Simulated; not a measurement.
# LaFeGe3, r2SCAN: a self-consistent calculation at fixed positions

Program: an electronic-structure code (development build), plane waves with its own PAW datasets. The cell is strained, with displaced atoms. It was generated, and needn't be a real material.

## Input

Lengths are in Å, energies in eV and positions fractional. Keys for the starting density, mixing and convergence are left out.

```yaml
crystal:
  lattice:
    - [0.010452, 4.316937, -0.036044]
    - [4.296313, 0.010452, -0.004521]
    - [2.158545, 2.204859, -4.942796]
  atoms:
    - { symbol: La, position: [0.019252, 0.964874, 0.991743] }
    - { symbol: Fe, position: [0.714871, 0.620507, 0.657996] }
    - { symbol: Ge, position: [0.43854, 0.356924, 0.149482] }
    - { symbol: Ge, position: [0.735437, 0.233534, 0.472765] }
    - { symbol: Ge, position: [0.245117, 0.693678, 0.520634] }
kpoints:
  mp_grid: { grid: [5, 5, 4], shift: [0.0, 0.0, 0.5] }
magnetization:
  spin_polarized: false
scf:
  occupations: { method: fermi_dirac }
  lower_state_search: "off"
hamiltonian:
  pseudopotentials: { kind: paw }
  xc: r2scan
basis:
  ecutwfc: 500
```

## Result

- Free energy: -23660.8079 eV per cell, -4732.1616 eV per atom (its zero depends on the PAW datasets)
- Energy extrapolated to zero smearing: -23660.7646 eV per cell
- Valence electrons: 69
- k-points at the start of the run: 50
- Spin: not polarised

Electrons near each atom are the smooth valence density's integral over a sphere (radii in Å: La 1.40, Fe 1.40, Ge 1.40). The spheres may overlap, only waves up to 11 Å⁻¹ are summed, and the values aren't ionic charges.

| Atom | Electrons |
|---|---|
| La 1 | 8.28 |
| Fe 2 | 16.33 |
| Ge 3 | 13.10 |
| Ge 4 | 13.19 |
| Ge 5 | 13.32 |

Long-wave Fourier components of the smooth valence density, as the integral over the cell of the density times exp(-iG·r), in electrons:

| h k l | d, Å | Re | Im |
|---|---|---|---|
| 0 0 1 | 4.922 | -17.0 | 2.02 |
| 1 0 1 | 3.978 | -8.83 | -3.73 |
| 0 1 1 | 3.941 | -8.30 | -11.1 |
| 0 1 0 | 3.935 | -13.5 | 1.04 |
| 1 0 0 | 3.929 | -7.97 | 7.97 |
| 1 1 1 | 3.052 | 6.26 | -1.58 |
| 1 -1 0 | 3.038 | 2.88 | -9.46 |
| 1 0 2 | 2.634 | 6.95 | 6.24 |
| 0 1 2 | 2.610 | 10.5 | 13.3 |
| 1 1 2 | 2.610 | 20.7 | 9.84 |
| 0 1 -1 | 2.605 | 20.2 | -4.65 |
| 1 -1 1 | 2.597 | 20.8 | -1.66 |
| 1 0 -1 | 2.591 | 8.39 | -12.9 |
| 1 1 0 | 2.579 | 16.8 | 4.84 |

This state isn't known to be the ground state. Spin polarisation was switched off, and a magnetic state may lie much lower.
